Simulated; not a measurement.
# PB, a composed functional: a self-consistent calculation at fixed positions

Program: an electronic-structure code (development build), plane waves with its own PAW datasets. The cell matches entry 9008835 of the Crystallography Open Database, at 0.996 times its volume per atom.

## Input

Lengths are in Å, energies in eV and positions fractional. Keys for the starting density, mixing and convergence are left out.

```yaml
crystal:
  lattice:
    - [0.0, 2.266291, 2.266291]
    - [2.266291, 0.0, 2.266291]
    - [2.266291, 2.266291, 0.0]
  atoms:
    - { symbol: P, position: [0.25, 0.25, 0.25] }
    - { symbol: B, position: [0.0, 0.0, 0.0] }
kpoints:
  mp_grid: { grid: [4, 4, 4], shift: [0, 0, 0] }
magnetization:
  spin_polarized: false
scf:
  occupations: { method: fermi_dirac, width: 0.0487 }
hamiltonian:
  pseudopotentials: { kind: paw }
  xc:
    exchange: pbe
    correlation: pbe
    exx: { coeff: 0.142, omega: 0.139 }
basis:
  ecutwfc: 420
```

## Result

The hybrid ran on the mesh above. Its free energy and density were then corrected to a 7×7×7 mesh, by adding the change that a PBE run showed between the two meshes.

- Free energy: -912.8445 eV per cell, -456.4223 eV per atom (its zero depends on the PAW datasets)
- Valence electrons: 8
- k-points at the start of the run: 8
- Spin: not polarised

Electrons near each atom are the smooth valence density's integral over a sphere (radii in Å: P 1.39, B 1.15). The spheres may overlap, only waves up to 11 Å⁻¹ are summed, and the values aren't ionic charges.

| Atom | Electrons |
|---|---|
| P 1 | 5.22 |
| B 2 | 3.31 |

Long-wave Fourier components of the smooth valence density, as its integral over the cell times exp(-iG·r), in electrons:

| h k l | d, Å | Re | Im |
|---|---|---|---|
| 0 0 1 | 2.617 | 1.19 | -1.27 |
| 0 1 0 | 2.617 | 1.19 | -1.27 |
| 1 0 0 | 2.617 | 1.19 | -1.27 |
| 1 1 1 | 2.617 | 1.19 | 1.27 |
| 0 1 1 | 2.266 | 0.05 | 0.00 |
| 1 0 1 | 2.266 | 0.05 | 0.00 |
| 1 1 0 | 2.266 | 0.05 | 0.00 |
| 1 1 -1 | 1.367 | -0.10 | 0.28 |
| 1 2 0 | 1.367 | -0.10 | -0.28 |
| 1 2 2 | 1.367 | -0.10 | 0.28 |
| 2 1 0 | 1.367 | -0.10 | -0.28 |
| 2 1 2 | 1.367 | -0.10 | 0.28 |
| 2 2 1 | 1.367 | -0.10 | 0.28 |
| 0 1 2 | 1.367 | -0.10 | -0.28 |

This state isn't known to be the ground state.
